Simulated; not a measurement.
# Gd4Rb2Cu2S8, PBE: a self-consistent calculation at fixed positions

Program: an electronic-structure code (development build), plane waves with its own PAW datasets. The cell is strained, with displaced atoms. It was generated, and needn't be a real material.

## Input

Lengths are in Å, energies in eV and positions fractional. Keys for the starting density, mixing and convergence are left out.

```yaml
crystal:
  lattice:
    - [3.988149, -0.00043, -0.002716]
    - [1.994811, -6.830746, -0.001733]
    - [0.009373, -0.000756, -13.786668]
  atoms:
    - { symbol: Gd, position: [0.369341, 0.273332, 0.939125] }
    - { symbol: Gd, position: [0.627906, 0.741457, 0.440888] }
    - { symbol: Gd, position: [0.658285, 0.729034, 0.064888] }
    - { symbol: Gd, position: [0.358857, 0.260192, 0.560729] }
    - { symbol: Rb, position: [0.106189, 0.785296, 0.746326] }
    - { symbol: Rb, position: [0.896794, 0.208676, 0.245431] }
    - { symbol: Cu, position: [0.826079, 0.33322, 0.748795] }
    - { symbol: Cu, position: [0.159453, 0.666799, 0.251672] }
    - { symbol: S, position: [0.442039, 0.144184, 0.751889] }
    - { symbol: S, position: [0.596272, 0.848246, 0.246555] }
    - { symbol: S, position: [0.282592, 0.472614, 0.395325] }
    - { symbol: S, position: [0.740736, 0.520884, 0.891013] }
    - { symbol: S, position: [0.73097, 0.53094, 0.609439] }
    - { symbol: S, position: [0.276034, 0.46805, 0.114024] }
    - { symbol: S, position: [0.980222, 0.004327, 0.000929] }
    - { symbol: S, position: [0.0052, 0.994116, 0.500464] }
kpoints:
  mp_grid: { grid: [5, 3, 2], shift: [0.5, 0.0, 0.0] }
magnetization:
  spin_polarized: false
scf:
  occupations: { method: fermi_dirac }
  lower_state_search: "off"
hamiltonian:
  pseudopotentials: { kind: paw }
  xc: pbe
basis:
  ecutwfc: 420
```

## Result

- Free energy: -64327.6097 eV per cell, -4020.4756 eV per atom (its zero depends on the PAW datasets)
- Energy extrapolated to zero smearing: -64325.9567 eV per cell
- Valence electrons: 176
- k-points at the start of the run: 16
- Spin: not polarised

Electrons near each atom are the smooth valence density's integral over a sphere (radii in Å: Gd 1.40, Rb 1.40, Cu 1.40, S 1.32). The spheres may overlap, only waves up to 11 Å⁻¹ are summed, and the values aren't ionic charges.

| Atom | Electrons |
|---|---|
| Gd 1 | 15.86 |
| Gd 2 | 15.85 |
| Gd 3 | 15.85 |
| Gd 4 | 15.84 |
| Rb 5 | 7.50 |
| Rb 6 | 7.50 |
| Cu 7 | 18.65 |
| Cu 8 | 18.68 |
| S 9 | 5.42 |
| S 10 | 5.46 |
| S 11 | 5.40 |
| S 12 | 5.43 |
| S 13 | 5.41 |
| S 14 | 5.43 |
| S 15 | 5.33 |
| S 16 | 5.38 |

Long-wave Fourier components of the smooth valence density, as its integral over the cell times exp(-iG·r), in electrons:

| h k l | d, Å | Re | Im |
|---|---|---|---|
| 0 0 1 | 13.787 | -0.54 | -0.26 |
| 0 0 2 | 6.893 | -1.32 | -1.79 |
| 0 1 0 | 6.830 | -24.4 | 0.06 |
| 0 1 1 | 6.121 | 43.5 | -1.41 |
| 0 1 -1 | 6.120 | -47.1 | -0.99 |
| 0 1 2 | 4.852 | 10.4 | -0.71 |
| 0 1 -2 | 4.852 | 9.62 | -0.19 |
| 0 0 3 | 4.596 | -1.70 | -0.24 |
| 1 1 0 | 3.829 | -10.3 | 2.87 |
| 1 0 0 | 3.828 | -8.44 | 2.55 |
| 0 1 3 | 3.813 | 19.3 | -0.64 |
| 0 1 -3 | 3.813 | -20.9 | -0.08 |
| 1 1 1 | 3.690 | 13.6 | 3.85 |
| 1 0 1 | 3.690 | -11.0 | 1.10 |

This state isn't known to be the ground state.
